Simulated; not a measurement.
# Si4Ir4Ca3, PBE: a self-consistent calculation at fixed positions

Program: an electronic-structure code (development build), plane waves with its own PAW datasets. The cell is strained, with displaced atoms. It was generated, and needn't be a real material.

## Input

Lengths are in Å, energies in eV and positions fractional. Keys for the starting density, mixing and convergence are left out.

```yaml
crystal:
  lattice:
    - [-3.837872, 3.794813, 3.830029]
    - [3.776445, -3.72864, 3.702429]
    - [3.873095, 3.763863, -3.763856]
  atoms:
    - { symbol: Si, position: [0.629811, 0.660403, 0.659274] }
    - { symbol: Si, position: [0.344229, 0.999671, 0.981765] }
    - { symbol: Si, position: [0.028825, 0.012122, 0.37933] }
    - { symbol: Si, position: [0.038128, 0.376477, 0.967514] }
    - { symbol: Ir, position: [0.268941, 0.266414, 0.273048] }
    - { symbol: Ir, position: [0.729472, 0.994647, 0.022966] }
    - { symbol: Ir, position: [0.969593, 0.988915, 0.723411] }
    - { symbol: Ir, position: [0.02724, 0.747273, 0.014713] }
    - { symbol: Ca, position: [0.972944, 0.532984, 0.504045] }
    - { symbol: Ca, position: [0.474196, 0.991151, 0.450832] }
    - { symbol: Ca, position: [0.489227, 0.526925, 0.006238] }
kpoints:
  mp_grid: { grid: [4, 4, 4], shift: [0.0, 0.5, 0.0] }
magnetization:
  spin_polarized: false
scf:
  occupations: { method: fermi_dirac }
  lower_state_search: "off"
hamiltonian:
  pseudopotentials: { kind: paw }
  xc: pbe
basis:
  ecutwfc: 420
```

## Result

- Free energy: -55742.5108 eV per cell, -5067.5010 eV per atom (its zero depends on the PAW datasets)
- Energy extrapolated to zero smearing: -55742.4377 eV per cell
- Valence electrons: 114
- k-points at the start of the run: 32
- Spin: not polarised

Electrons near each atom are the smooth valence density's integral over a sphere (radii in Å: Si 1.40, Ir 1.40, Ca 1.40). The spheres may overlap, only waves up to 11 Å⁻¹ are summed, and the values aren't ionic charges.

| Atom | Electrons |
|---|---|
| Si 1 | 3.78 |
| Si 2 | 3.81 |
| Si 3 | 3.78 |
| Si 4 | 3.71 |
| Ir 5 | 16.15 |
| Ir 6 | 16.08 |
| Ir 7 | 16.31 |
| Ir 8 | 16.28 |
| Ca 9 | 8.47 |
| Ca 10 | 8.56 |
| Ca 11 | 8.54 |

Long-wave Fourier components of the smooth valence density, as its integral over the cell times exp(-iG·r), in electrons:

| h k l | d, Å | Re | Im |
|---|---|---|---|
| 1 0 -1 | 5.410 | 18.9 | -5.46 |
| 0 0 1 | 5.402 | 18.3 | -4.75 |
| 1 0 0 | 5.382 | 18.5 | -1.62 |
| 1 -1 0 | 5.351 | 19.2 | 0.09 |
| 0 1 0 | 5.323 | 21.1 | 5.20 |
| 0 1 -1 | 5.288 | 18.8 | 4.95 |
| 1 -1 -1 | 3.824 | 9.07 | 2.75 |
| 1 -1 1 | 3.779 | 5.74 | 6.39 |
| 1 1 -1 | 3.765 | 11.9 | -0.74 |
| 1 0 -2 | 3.126 | -11.9 | 20.5 |
| 2 -1 -1 | 3.125 | -7.05 | -18.8 |
| 2 0 -1 | 3.115 | -4.73 | -26.1 |
| 0 1 1 | 3.110 | -7.90 | 16.9 |
| 1 0 1 | 3.109 | -10.7 | 18.7 |

This state isn't known to be the ground state.
